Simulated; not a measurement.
# Cl8Nb2, a composed functional: a self-consistent calculation at fixed positions

Program: an electronic-structure code (development build), plane waves with its own PAW datasets. The cell is a slab in vacuum. It was generated, and needn't be a real material.

## Input

Lengths are in Å, energies in eV and positions fractional. Keys for the starting density, mixing and convergence are left out.

```yaml
crystal:
  lattice:
    - [6.73711, 0.0, 0.0]
    - [-2.013989, -6.255156, 0.0]
    - [0.0, 0.0, 14.372568]
  atoms:
    - { symbol: Cl, position: [0.101537, 0.92764, 0.246892] }
    - { symbol: Cl, position: [0.25367, 0.681423, 0.12324] }
    - { symbol: Cl, position: [0.790565, 0.647393, 0.095807] }
    - { symbol: Cl, position: [0.395501, 0.172987, 0.088372] }
    - { symbol: Cl, position: [0.545853, 0.969712, 0.264965] }
    - { symbol: Cl, position: [0.972344, 0.443124, 0.285555] }
    - { symbol: Cl, position: [0.910811, 0.165162, 0.075578] }
    - { symbol: Cl, position: [0.457243, 0.462436, 0.280854] }
    - { symbol: Nb, position: [0.076702, 0.931978, 0.077269] }
    - { symbol: Nb, position: [0.278254, 0.689883, 0.286731] }
kpoints:
  mp_grid: { grid: [3, 3, 1], shift: [0.5, 0.0, 0.0] }
magnetization:
  spin_polarized: false
scf:
  occupations: { method: fermi_dirac }
  lower_state_search: "off"
hamiltonian:
  pseudopotentials: { kind: paw }
  xc: { exchange: rpw86, correlation: none }
basis:
  ecutwfc: 420
```

## Result

- Free energy: -17691.5798 eV per cell, -1769.1580 eV per atom (its zero depends on the PAW datasets)
- Energy extrapolated to zero smearing: -17691.4335 eV per cell
- Valence electrons: 82
- k-points at the start of the run: 5
- Spin: not polarised

Electrons near each atom are the smooth valence density's integral over a sphere (radii in Å: Cl 1.28, Nb 1.40). The spheres may overlap, only waves up to 11 Å⁻¹ are summed, and the values aren't ionic charges.

| Atom | Electrons |
|---|---|
| Cl 1 | 6.40 |
| Cl 2 | 6.39 |
| Cl 3 | 6.27 |
| Cl 4 | 6.27 |
| Cl 5 | 6.34 |
| Cl 6 | 6.31 |
| Cl 7 | 6.32 |
| Cl 8 | 6.31 |
| Nb 9 | 11.61 |
| Nb 10 | 11.82 |

Long-wave Fourier components of the smooth valence density, as the integral over the cell of the density times exp(-iG·r), in electrons:

| h k l | d, Å | Re | Im |
|---|---|---|---|
| 0 0 1 | 14.373 | 27.2 | -60.1 |
| 0 0 2 | 7.186 | -18.6 | -20.9 |
| 1 0 0 | 6.413 | 8.48 | -18.6 |
| 0 1 0 | 6.255 | 5.28 | 14.3 |
| 1 0 1 | 5.856 | -5.43 | -4.23 |
| 1 0 -1 | 5.856 | 26.5 | 0.41 |
| 0 1 1 | 5.736 | 24.3 | 1.25 |
| 0 1 -1 | 5.736 | -1.73 | 0.95 |
| 1 -1 0 | 5.377 | -5.35 | -5.68 |
| 1 -1 1 | 5.036 | 6.85 | -1.57 |
| 1 -1 -1 | 5.036 | 8.61 | -18.5 |
| 0 0 3 | 4.791 | 10.1 | -2.70 |
| 1 0 2 | 4.785 | 7.22 | 0.54 |
| 1 0 -2 | 4.785 | 9.19 | 19.7 |

This state isn't known to be the ground state.
